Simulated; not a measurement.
# Cu4S8Y4, PBE: a self-consistent calculation at fixed positions

Program: an electronic-structure code (development build), plane waves with its own PAW datasets. The cell is strained, with displaced atoms. It was generated, and needn't be a real material.

## Input

Lengths are in Å, energies in eV and positions fractional. Keys for the starting density, mixing and convergence are left out.

```yaml
crystal:
  lattice:
    - [13.529656, 0.056665, 0.077194]
    - [0.016769, 3.967699, -0.011017]
    - [0.036097, -0.017409, 6.281683]
  atoms:
    - { symbol: Cu, position: [0.441197, 0.24081, 0.402432] }
    - { symbol: Cu, position: [0.051388, 0.744984, 0.892045] }
    - { symbol: Cu, position: [0.944068, 0.275057, 0.120059] }
    - { symbol: Cu, position: [0.552336, 0.731588, 0.610936] }
    - { symbol: S, position: [0.46545, 0.243946, 0.75831] }
    - { symbol: S, position: [0.040195, 0.746097, 0.255038] }
    - { symbol: S, position: [0.95717, 0.253685, 0.753424] }
    - { symbol: S, position: [0.534736, 0.75507, 0.226045] }
    - { symbol: "Y", position: [0.133323, 0.225519, 0.48596] }
    - { symbol: "Y", position: [0.361392, 0.75666, 0.979139] }
    - { symbol: "Y", position: [0.636832, 0.246505, 0.997509] }
    - { symbol: "Y", position: [0.865227, 0.775802, 0.500029] }
    - { symbol: S, position: [0.286053, 0.264818, 0.240944] }
    - { symbol: S, position: [0.201443, 0.750206, 0.721562] }
    - { symbol: S, position: [0.80527, 0.228223, 0.265807] }
    - { symbol: S, position: [0.710291, 0.735224, 0.753398] }
kpoints:
  mp_grid: { grid: [2, 5, 3], shift: [0.5, 0.5, 0.5] }
magnetization:
  spin_polarized: false
scf:
  occupations: { method: fermi_dirac }
  lower_state_search: "off"
hamiltonian:
  pseudopotentials: { kind: paw }
  xc: pbe
basis:
  ecutwfc: 420
```

## Result

- Free energy: -49133.5363 eV per cell, -3070.8460 eV per atom (its zero depends on the PAW datasets)
- Energy extrapolated to zero smearing: -49133.5362 eV per cell
- Valence electrons: 168
- k-points at the start of the run: 15
- Spin: not polarised

Electrons near each atom are the smooth valence density's integral over a sphere (radii in Å: Cu 1.40, S 1.32, Y 1.40). The spheres may overlap, only waves up to 11 Å⁻¹ are summed, and the values aren't ionic charges.

| Atom | Electrons |
|---|---|
| Cu 1 | 18.49 |
| Cu 2 | 18.58 |
| Cu 3 | 18.79 |
| Cu 4 | 18.49 |
| S 5 | 5.50 |
| S 6 | 5.49 |
| S 7 | 5.44 |
| S 8 | 5.42 |
| Y 9 | 8.91 |
| Y 10 | 8.80 |
| Y 11 | 8.82 |
| Y 12 | 8.94 |
| S 13 | 5.44 |
| S 14 | 5.49 |
| S 15 | 5.63 |
| S 16 | 5.46 |

Long-wave Fourier components of the smooth valence density, as its integral over the cell times exp(-iG·r), in electrons:

| h k l | d, Å | Re | Im |
|---|---|---|---|
| 1 0 0 | 13.529 | 1.43 | -0.23 |
| 2 0 0 | 6.764 | 51.0 | 2.13 |
| 0 0 1 | 6.281 | -1.52 | 0.67 |
| 1 0 1 | 5.722 | 26.8 | -2.55 |
| 1 0 -1 | 5.672 | 27.3 | 4.92 |
| 2 0 1 | 4.629 | 26.9 | -0.51 |
| 2 0 -1 | 4.577 | -26.4 | -2.09 |
| 3 0 0 | 4.510 | -0.70 | 0.65 |
| 0 1 0 | 3.967 | -1.46 | 0.17 |
| 1 1 0 | 3.816 | -0.86 | -1.22 |
| 1 -1 0 | 3.799 | -0.92 | -1.18 |
| 3 0 1 | 3.683 | 48.3 | 2.25 |
| 3 0 -1 | 3.643 | 44.5 | 1.58 |
| 2 1 0 | 3.435 | 25.2 | 2.03 |

This state isn't known to be the ground state.
